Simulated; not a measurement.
# Mg3Tl3Lu3, PBE: a self-consistent calculation at fixed positions

Program: an electronic-structure code (development build), plane waves with its own PAW datasets. The cell is a known structure type with other elements put in, then strained and with its atoms displaced. It was generated, and needn't be a real material.

## Input

Lengths are in Å, energies in eV and positions fractional. Keys for the starting density, mixing and convergence are left out.

```yaml
crystal:
  lattice:
    - [3.752555, 6.261732, -0.01314]
    - [-3.614997, 6.182313, 0.019213]
    - [-0.0198, 0.002146, 4.492418]
  atoms:
    - { symbol: Mg, position: [0.749021, 0.246084, 0.499395] }
    - { symbol: Mg, position: [0.260691, 0.993242, 0.520274] }
    - { symbol: Mg, position: [0.023253, 0.743706, 0.47788] }
    - { symbol: Tl, position: [0.999211, 0.001221, 0.983567] }
    - { symbol: Tl, position: [0.668581, 0.67653, 0.488463] }
    - { symbol: Tl, position: [0.318308, 0.349887, 0.528757] }
    - { symbol: Lu, position: [0.4186, 0.584785, 0.996458] }
    - { symbol: Lu, position: [0.585217, 0.991968, 0.997566] }
    - { symbol: Lu, position: [0.989535, 0.438872, 0.00717] }
kpoints:
  mp_grid: { grid: [3, 3, 4], shift: [0.0, 0.0, 0.5] }
magnetization:
  spin_polarized: false
scf:
  occupations: { method: fermi_dirac }
  lower_state_search: "off"
hamiltonian:
  pseudopotentials: { kind: paw }
  xc: pbe
basis:
  ecutwfc: 420
```

## Result

- Free energy: -84302.7983 eV per cell, -9366.9776 eV per atom (its zero depends on the PAW datasets)
- Energy extrapolated to zero smearing: -84302.7615 eV per cell
- Valence electrons: 144
- k-points at the start of the run: 18
- Spin: not polarised

Electrons near each atom are the smooth valence density's integral over a sphere (radii in Å: Mg 1.40, Tl 1.40, Lu 1.40). The spheres may overlap, only waves up to 11 Å⁻¹ are summed, and the values aren't ionic charges.

| Atom | Electrons |
|---|---|
| Mg 1 | 9.03 |
| Mg 2 | 9.09 |
| Mg 3 | 9.16 |
| Tl 4 | 11.57 |
| Tl 5 | 11.62 |
| Tl 6 | 11.62 |
| Lu 7 | 22.83 |
| Lu 8 | 22.82 |
| Lu 9 | 22.82 |

Long-wave Fourier components of the smooth valence density, as the integral over the cell of the density times exp(-iG·r), in electrons:

| h k l | d, Å | Re | Im |
|---|---|---|---|
| 1 0 0 | 6.400 | -7.28 | 0.28 |
| 0 1 0 | 6.279 | -9.31 | 5.39 |
| 1 1 0 | 6.221 | -8.55 | 0.92 |
| 0 0 1 | 4.492 | 27.5 | 1.75 |
| 1 0 -1 | 3.689 | -7.96 | 5.02 |
| 1 -1 0 | 3.683 | -9.23 | 20.0 |
| 0 1 1 | 3.667 | -3.38 | 4.38 |
| 1 0 1 | 3.665 | -2.22 | 0.86 |
| 2 1 0 | 3.648 | -4.25 | -18.5 |
| 1 1 1 | 3.644 | -6.42 | 0.95 |
| 1 1 -1 | 3.640 | -5.91 | -1.52 |
| 0 1 -1 | 3.640 | -7.87 | 0.39 |
| 1 2 0 | 3.581 | -2.86 | 14.8 |
| 2 0 0 | 3.200 | 26.4 | 0.03 |

This state isn't known to be the ground state.
